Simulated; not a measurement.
# Ba2MnTeO6, PBE: a self-consistent calculation at fixed positions

Program: an electronic-structure code (development build), plane waves with its own PAW datasets. The cell is strained, with displaced atoms. It was generated, and needn't be a real material.

## Input

Lengths are in Å, energies in eV and positions fractional. Keys for the starting density, mixing and convergence are left out.

```yaml
crystal:
  lattice:
    - [-0.000934, 4.240633, 4.232036]
    - [4.044587, 0.039129, 4.191972]
    - [4.143414, 4.299396, -0.059698]
  atoms:
    - { symbol: Ba, position: [0.261005, 0.240662, 0.239096] }
    - { symbol: Ba, position: [0.763379, 0.733549, 0.752609] }
    - { symbol: Mn, position: [0.994843, 0.985923, 0.013425] }
    - { symbol: Te, position: [0.500318, 0.494432, 0.503436] }
    - { symbol: O, position: [0.722957, 0.275062, 0.273882] }
    - { symbol: O, position: [0.27179, 0.730142, 0.262329] }
    - { symbol: O, position: [0.253896, 0.740377, 0.751982] }
    - { symbol: O, position: [0.725764, 0.260991, 0.726088] }
    - { symbol: O, position: [0.262466, 0.252354, 0.755702] }
    - { symbol: O, position: [0.725327, 0.755736, 0.2617] }
kpoints:
  mp_grid: { grid: [4, 4, 4], shift: [0.5, 0.0, 0.5] }
magnetization:
  spin_polarized: false
scf:
  occupations: { method: fermi_dirac }
  lower_state_search: "off"
hamiltonian:
  pseudopotentials: { kind: paw }
  xc: pbe
basis:
  ecutwfc: 420
```

## Result

- Free energy: -26184.2052 eV per cell, -2618.4205 eV per atom (its zero depends on the PAW datasets)
- Energy extrapolated to zero smearing: -26184.0122 eV per cell
- Valence electrons: 87
- k-points at the start of the run: 32
- Spin: not polarised

Electrons near each atom are the smooth valence density's integral over a sphere (radii in Å: Ba 1.40, Mn 1.40, Te 1.40, O 0.95). The spheres may overlap, only waves up to 11 Å⁻¹ are summed, and the values aren't ionic charges.

| Atom | Electrons |
|---|---|
| Ba 1 | 7.36 |
| Ba 2 | 7.36 |
| Mn 3 | 14.14 |
| Te 4 | 15.07 |
| O 5 | 5.76 |
| O 6 | 5.66 |
| O 7 | 5.65 |
| O 8 | 5.71 |
| O 9 | 5.64 |
| O 10 | 5.64 |

Long-wave Fourier components of the smooth valence density, as the integral over the cell of the density times exp(-iG·r), in electrons:

| h k l | d, Å | Re | Im |
|---|---|---|---|
| 0 0 1 | 4.927 | -1.41 | -0.74 |
| 1 0 0 | 4.835 | -3.50 | 0.25 |
| 1 1 1 | 4.834 | -3.62 | 0.27 |
| 0 1 0 | 4.772 | -2.08 | 0.69 |
| 1 0 1 | 4.250 | 23.4 | -1.06 |
| 1 1 0 | 4.241 | 23.0 | 2.29 |
| 0 1 1 | 4.093 | 23.2 | 0.22 |
| 0 1 -1 | 3.008 | 17.3 | 2.80 |
| 2 1 1 | 2.995 | 17.8 | -0.03 |
| 1 1 2 | 2.983 | 17.6 | -0.78 |
| 1 0 -1 | 2.981 | 17.3 | -1.78 |
| 1 -1 0 | 2.914 | 17.0 | -2.24 |
| 1 2 1 | 2.910 | 16.7 | 4.81 |
| 1 0 2 | 2.579 | 4.07 | -0.71 |

This state isn't known to be the ground state. Spin polarisation was switched off, and a magnetic state may lie much lower.
